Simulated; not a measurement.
# S4Na6Au2, PBE: a self-consistent calculation at fixed positions

Program: an electronic-structure code (development build), plane waves with its own PAW datasets. The cell is a crystal's, with a point defect. It was generated, and needn't be a real material.

## Input

Lengths are in Å, energies in eV and positions fractional. Keys for the starting density, mixing and convergence are left out.

```yaml
crystal:
  lattice:
    - [3.871604, 2.219828, 5.537788]
    - [-3.923051, 2.218892, 5.573444]
    - [-0.026535, -4.474972, 5.569971]
  atoms:
    - { symbol: S, position: [0.10684, 0.12688, 0.151286] }
    - { symbol: S, position: [0.327555, 0.36784, 0.382405] }
    - { symbol: S, position: [0.908997, 0.851715, 0.83333] }
    - { symbol: S, position: [0.646159, 0.613601, 0.647353] }
    - { symbol: Na, position: [0.981746, 0.495176, 0.278348] }
    - { symbol: Na, position: [0.264827, 0.933288, 0.522846] }
    - { symbol: Na, position: [0.478834, 0.255505, 0.986925] }
    - { symbol: Au, position: [0.00624, 0.509438, 0.733069] }
    - { symbol: Na, position: [0.778669, 0.038866, 0.469625] }
    - { symbol: Na, position: [0.496343, 0.725139, 0.032117] }
    - { symbol: Na, position: [0.034725, 0.980772, 0.982277] }
    - { symbol: Au, position: [0.500853, 0.489466, 0.493982] }
kpoints:
  mp_grid: { grid: [3, 3, 3], shift: [0.0, 0.5, 0.5] }
magnetization:
  spin_polarized: true
scf:
  occupations: { method: fermi_dirac, width: 0.057 }
hamiltonian:
  pseudopotentials: { kind: paw }
  xc: pbe
basis:
  ecutwfc: 420
```

## Result

- Free energy: -38832.9688 eV per cell, -3236.0807 eV per atom (its zero depends on the PAW datasets)
- Energy extrapolated to zero smearing: -38832.9688 eV per cell
- Valence electrons: 116
- k-points at the start of the run: 14
- Spin: collinear, with every site's spin moment under 0.01 μB

Electrons near each atom are the smooth valence density's integral over a sphere (radii in Å: S 1.32, Na 1.40, Au 1.40). The spheres may overlap, only waves up to 11 Å⁻¹ are summed, and the values aren't ionic charges.

| Atom | Electrons |
|---|---|
| S 1 | 5.34 |
| S 2 | 5.38 |
| S 3 | 5.33 |
| S 4 | 5.34 |
| Na 5 | 8.31 |
| Na 6 | 8.29 |
| Na 7 | 8.22 |
| Au 8 | 17.67 |
| Na 9 | 8.31 |
| Na 10 | 8.23 |
| Na 11 | 8.80 |
| Au 12 | 17.99 |

Long-wave Fourier components of the smooth valence density, as the integral over the cell of the density times exp(-iG·r), in electrons:

| h k l | d, Å | Re | Im |
|---|---|---|---|
| 0 1 0 | 6.258 | -20.6 | 1.85 |
| 1 0 0 | 6.225 | 3.58 | -3.67 |
| 0 0 1 | 6.222 | -13.2 | 8.57 |
| 1 1 1 | 5.560 | -12.4 | -10.1 |
| 0 1 1 | 5.267 | 7.70 | -6.90 |
| 1 0 1 | 5.225 | 5.83 | 7.33 |
| 1 1 0 | 5.210 | 5.42 | 0.10 |
| 1 -1 0 | 3.897 | 12.6 | -4.05 |
| 1 0 -1 | 3.873 | 13.8 | -10.8 |
| 0 1 -1 | 3.873 | 24.0 | 7.20 |
| 1 2 1 | 3.555 | 14.1 | 9.27 |
| 1 1 2 | 3.546 | 24.3 | 2.24 |
| 2 1 1 | 3.530 | 21.9 | -9.22 |
| 1 -1 -1 | 3.308 | -4.52 | 3.10 |

This state isn't known to be the ground state.
